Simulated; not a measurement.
# Sn3Rh3Ho3, PBE: a self-consistent calculation at fixed positions

Program: an electronic-structure code (development build), plane waves with its own PAW datasets. The cell is a slab in vacuum. It was generated, and needn't be a real material.

## Input

Lengths are in Å, energies in eV and positions fractional. Keys for the starting density, mixing and convergence are left out.

```yaml
crystal:
  lattice:
    - [7.186961, 0.0, 0.0]
    - [3.604134, 6.331192, 0.0]
    - [0.0, 0.0, 16.245578]
  atoms:
    - { symbol: Sn, position: [0.728941, 0.268165, 0.049687] }
    - { symbol: Sn, position: [0.251908, 0.017077, 0.061724] }
    - { symbol: Sn, position: [0.975917, 0.759479, 0.057541] }
    - { symbol: Rh, position: [0.990759, 0.994256, 0.17161] }
    - { symbol: Ho, position: [0.407997, 0.602924, 0.169709] }
    - { symbol: Ho, position: [0.592409, 0.002381, 0.170903] }
    - { symbol: Ho, position: [0.001158, 0.393154, 0.173899] }
    - { symbol: Rh, position: [0.350808, 0.343169, 0.061874] }
    - { symbol: Rh, position: [0.655675, 0.648359, 0.062286] }
kpoints:
  mp_grid: { grid: [3, 3, 1], shift: [0.0, 0.0, 0.0] }
magnetization:
  spin_polarized: false
scf:
  occupations: { method: fermi_dirac }
  lower_state_search: "off"
hamiltonian:
  pseudopotentials: { kind: paw }
  xc: pbe
basis:
  ecutwfc: 420
```

## Result

- Free energy: -71232.1395 eV per cell, -7914.6822 eV per atom (its zero depends on the PAW datasets)
- Energy extrapolated to zero smearing: -71231.0488 eV per cell
- Valence electrons: 156
- k-points at the start of the run: 5
- Spin: not polarised

Electrons near each atom are the smooth valence density's integral over a sphere (radii in Å: Sn 1.40, Rh 1.40, Ho 1.40). The spheres may overlap, only waves up to 11 Å⁻¹ are summed, and the values aren't ionic charges.

| Atom | Electrons |
|---|---|
| Sn 1 | 12.42 |
| Sn 2 | 12.32 |
| Sn 3 | 12.31 |
| Rh 4 | 16.33 |
| Ho 5 | 19.10 |
| Ho 6 | 19.05 |
| Ho 7 | 19.00 |
| Rh 8 | 16.28 |
| Rh 9 | 16.30 |

Long-wave Fourier components of the smooth valence density, as its integral over the cell times exp(-iG·r), in electrons:

| h k l | d, Å | Re | Im |
|---|---|---|---|
| 0 0 1 | 16.246 | 107 | -95.9 |
| 0 0 2 | 8.123 | 10.9 | -109 |
| 0 1 0 | 6.331 | -1.59 | -1.77 |
| 1 1 0 | 6.255 | 3.01 | -0.65 |
| 1 0 0 | 6.246 | -4.54 | 2.84 |
| 0 1 1 | 5.899 | -3.82 | -3.23 |
| 0 1 -1 | 5.899 | -3.31 | 0.16 |
| 1 1 1 | 5.837 | 0.41 | -2.00 |
| 1 1 -1 | 5.837 | 2.57 | 2.13 |
| 1 0 1 | 5.830 | -5.27 | 2.72 |
| 1 0 -1 | 5.830 | -6.55 | 2.24 |
| 0 0 3 | 5.415 | -40.2 | -51.2 |
| 0 1 2 | 4.994 | -6.55 | -0.81 |
| 0 1 -2 | 4.994 | -6.58 | -1.92 |

This state isn't known to be the ground state.
